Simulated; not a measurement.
# Sc9CaSn6, r2SCAN: a self-consistent calculation at fixed positions

Program: an electronic-structure code (development build), plane waves with its own PAW datasets. The cell is a crystal's, with a point defect. It was generated, and needn't be a real material.

## Input

Lengths are in Å, energies in eV and positions fractional. Keys for the starting density, mixing and convergence are left out.

```yaml
crystal:
  lattice:
    - [8.291834, 0.038444, -0.015266]
    - [-4.112624, 7.289281, 0.158739]
    - [-0.011071, 0.126531, 5.962698]
  atoms:
    - { symbol: Sc, position: [0.20285, 0.971635, 0.188629] }
    - { symbol: Sc, position: [0.26427, 0.245818, 0.727106] }
    - { symbol: Sc, position: [0.000706, 0.234451, 0.209267] }
    - { symbol: Sc, position: [0.75253, 0.993165, 0.71656] }
    - { symbol: Sc, position: [0.748895, 0.769383, 0.277041] }
    - { symbol: Sc, position: [0.985791, 0.747602, 0.750046] }
    - { symbol: Sc, position: [0.332509, 0.682453, 0.983322] }
    - { symbol: Sc, position: [0.690556, 0.351061, 0.49743] }
    - { symbol: Sc, position: [0.64539, 0.302078, 2.3e-05] }
    - { symbol: Ca, position: [0.333153, 0.637298, 0.502598] }
    - { symbol: Sn, position: [0.595153, 0.022482, 0.251244] }
    - { symbol: Sn, position: [0.609869, 0.618042, 0.775096] }
    - { symbol: Sn, position: [0.012066, 0.611098, 0.256071] }
    - { symbol: Sn, position: [0.394785, 0.025738, 0.765609] }
    - { symbol: Sn, position: [0.379983, 0.364767, 0.281896] }
    - { symbol: Sn, position: [0.983236, 0.405115, 0.73085] }
kpoints:
  mp_grid: { grid: [3, 3, 3], shift: [0.5, 0.0, 0.5] }
magnetization:
  spin_polarized: false
scf:
  occupations: { method: gaussian, width: 0.0133 }
  lower_state_search: "off"
hamiltonian:
  pseudopotentials: { kind: paw }
  xc: r2scan
basis:
  ecutwfc: 500
```

## Result

- Free energy: -57326.7467 eV per cell, -3582.9217 eV per atom (its zero depends on the PAW datasets)
- Energy extrapolated to zero smearing: -57326.7464 eV per cell
- Valence electrons: 193
- k-points at the start of the run: 14
- Spin: not polarised

Electrons near each atom are the smooth valence density's integral over a sphere (radii in Å: Sc 1.40, Ca 1.40, Sn 1.40). The spheres may overlap, only waves up to 11 Å⁻¹ are summed, and the values aren't ionic charges.

| Atom | Electrons |
|---|---|
| Sc 1 | 9.52 |
| Sc 2 | 9.55 |
| Sc 3 | 9.39 |
| Sc 4 | 9.41 |
| Sc 5 | 9.38 |
| Sc 6 | 9.46 |
| Sc 7 | 9.55 |
| Sc 8 | 9.68 |
| Sc 9 | 9.72 |
| Ca 10 | 8.74 |
| Sn 11 | 12.57 |
| Sn 12 | 12.59 |
| Sn 13 | 12.57 |
| Sn 14 | 12.64 |
| Sn 15 | 12.56 |
| Sn 16 | 12.58 |

Long-wave Fourier components of the smooth valence density, as its integral over the cell times exp(-iG·r), in electrons:

| h k l | d, Å | Re | Im |
|---|---|---|---|
| 0 1 0 | 7.303 | -9.78 | -3.15 |
| 1 0 0 | 7.240 | -11.3 | 1.13 |
| 1 -1 0 | 7.182 | -12.5 | -5.72 |
| 0 0 1 | 5.959 | 0.59 | 1.73 |
| 0 1 1 | 4.715 | 5.72 | -1.13 |
| 1 -1 -1 | 4.641 | -5.70 | -4.75 |
| 1 0 1 | 4.640 | -3.81 | -8.37 |
| 1 0 -1 | 4.562 | 0.69 | -1.93 |
| 1 -1 1 | 4.533 | -2.93 | -3.16 |
| 0 1 -1 | 4.525 | 9.52 | 5.05 |
| 1 1 0 | 4.216 | -13.3 | 6.16 |
| 1 -2 0 | 4.182 | -3.60 | -4.75 |
| 2 -1 0 | 4.146 | -13.9 | -4.19 |
| 0 2 0 | 3.652 | -5.51 | -3.85 |

This state isn't known to be the ground state.
